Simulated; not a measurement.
# Zn2Er, r2SCAN: a self-consistent calculation at fixed positions

Program: an electronic-structure code (development build), plane waves with its own PAW datasets. The cell is a known structure type with other elements put in, at an estimated volume. It was generated, and needn't be a real material.

## Input

Lengths are in Å, energies in eV and positions fractional. Keys for the starting density, mixing and convergence are left out.

```yaml
crystal:
  lattice:
    - [2.131839, 3.692453, 0.0]
    - [-2.131839, 3.692453, 0.0]
    - [0.0, 0.0, 3.063796]
  atoms:
    - { symbol: Zn, position: [0.3333, 0.3334, 0.5] }
    - { symbol: Zn, position: [0.6666, 0.6667, 0.5] }
    - { symbol: Er, position: [0.0, 0.0, 0.0] }
kpoints:
  mp_grid: { grid: [5, 5, 6], shift: [0.0, 0.0, 0.0] }
magnetization:
  spin_polarized: false
scf:
  occupations: { method: fermi_dirac }
  lower_state_search: standard
hamiltonian:
  pseudopotentials: { kind: paw }
  xc: r2scan
basis:
  ecutwfc: 500
```

## Result

- Free energy: -18748.6704 eV per cell, -6249.5568 eV per atom (its zero depends on the PAW datasets)
- Energy extrapolated to zero smearing: -18748.4949 eV per cell
- Valence electrons: 46
- k-points at the start of the run: 76 (the crystal's symmetry wasn't imposed)
- Spin: not polarised

Electrons near each atom are the smooth valence density's integral over a sphere (radii in Å: Zn 1.40, Er 1.40). The spheres may overlap, only waves up to 11 Å⁻¹ are summed, and the values aren't ionic charges.

| Atom | Electrons |
|---|---|
| Zn 1 | 11.66 |
| Zn 2 | 11.66 |
| Er 3 | 20.15 |

Long-wave Fourier components of the smooth valence density, as the integral over the cell of the density times exp(-iG·r), in electrons:

| h k l | d, Å | Re | Im |
|---|---|---|---|
| 0 1 0 | 3.692 | 6.98 | 0.00 |
| 1 0 0 | 3.692 | 6.98 | 0.00 |
| 1 1 0 | 3.692 | 6.99 | 0.00 |
| 0 0 1 | 3.064 | -2.44 | 0.00 |
| 0 1 1 | 2.358 | 19.3 | 0.00 |
| 0 1 -1 | 2.358 | 19.3 | 0.00 |
| 1 0 1 | 2.358 | 19.3 | 0.00 |
| 1 0 -1 | 2.358 | 19.3 | 0.00 |
| 1 1 1 | 2.358 | 19.3 | 0.00 |
| 1 1 -1 | 2.358 | 19.3 | 0.00 |
| 1 -1 0 | 2.132 | 24.2 | 0.01 |
| 1 2 0 | 2.132 | 24.2 | 0.00 |
| 2 1 0 | 2.132 | 24.2 | 0.00 |
| 0 2 0 | 1.846 | 3.43 | 0.00 |

This state isn't known to be the ground state. Spin polarisation was switched off, and a magnetic state may lie much lower.
